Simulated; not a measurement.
# O2SeGd2, HSE06: a self-consistent calculation at fixed positions

Program: an electronic-structure code (development build), plane waves with its own PAW datasets. The cell is a known structure type with other elements put in, then strained and with its atoms displaced. It was generated, and needn't be a real material.

## Input

Lengths are in Å, energies in eV and positions fractional. Keys for the starting density, mixing and convergence are left out.

```yaml
crystal:
  lattice:
    - [0.010259, 3.850474, 0.004052]
    - [3.864067, 0.010259, 0.007244]
    - [1.925707, 1.923958, -6.082539]
  atoms:
    - { symbol: O, position: [0.240282, 0.696362, 0.509252] }
    - { symbol: O, position: [0.803421, 0.223431, 0.510217] }
    - { symbol: Se, position: [0.981718, 0.006707, 0.006302] }
    - { symbol: Gd, position: [0.349029, 0.325121, 0.302829], spin: 7.0 }
    - { symbol: Gd, position: [0.661285, 0.619948, 0.681588], spin: -7.0 }
kpoints:
  mp_grid: { grid: [3, 3, 2], shift: [0, 0, 0] }
magnetization:
  spin_polarized: true
scf:
  occupations: { method: fermi_dirac }
hamiltonian:
  pseudopotentials: { kind: paw }
  xc: hse06
basis:
  ecutwfc: 420
```

## Result

The hybrid ran on the mesh above. Its free energy and density were then corrected to a 5×5×3 mesh, by adding the change that a PBE run showed between the two meshes.

- Free energy: -25285.0475 eV per cell, -5057.0095 eV per atom (its zero depends on the PAW datasets)
- Valence electrons: 64
- k-points at the start of the run: 10
- Spin: collinear
- Total spin moment of the cell: about 0.0 μB

Electrons near each atom are the smooth valence density's integral over a sphere (radii in Å: O 0.95, Se 1.40, Gd 1.40). The spheres may overlap, only waves up to 11 Å⁻¹ are summed, and the values aren't ionic charges. The spin moments are the program's own, from other spheres that don't overlap.

| Atom | Electrons | Spin moment, μB |
|---|---|---|
| O 1 | 5.82 | 0.00 |
| O 2 | 5.83 | 0.00 |
| Se 3 | 15.07 | -0.01 |
| Gd 4 | 15.75 | 6.80 |
| Gd 5 | 15.89 | -6.80 |

Long-wave Fourier components of the smooth valence density, as its integral over the cell times exp(-iG·r), in electrons:

| h k l | d, Å | Re | Im |
|---|---|---|---|
| 0 0 1 | 6.088 | -8.24 | -0.41 |
| 0 1 0 | 3.687 | -2.78 | -3.24 |
| 0 1 1 | 3.679 | 0.99 | -3.64 |
| 1 0 0 | 3.674 | 0.86 | 1.61 |
| 1 0 1 | 3.669 | -3.29 | 1.11 |
| 0 0 2 | 3.044 | 5.02 | -3.54 |
| 0 1 -1 | 2.804 | 30.0 | 2.54 |
| 1 0 -1 | 2.796 | 27.7 | 0.19 |
| 0 1 2 | 2.793 | 28.2 | 3.77 |
| 1 0 2 | 2.791 | 31.2 | 1.15 |
| 1 1 1 | 2.735 | 20.7 | 3.49 |
| 1 -1 0 | 2.720 | 20.8 | 0.96 |
| 1 1 0 | 2.498 | 11.4 | 0.75 |
| 1 1 2 | 2.491 | 10.1 | -1.81 |

This state isn't known to be the ground state.
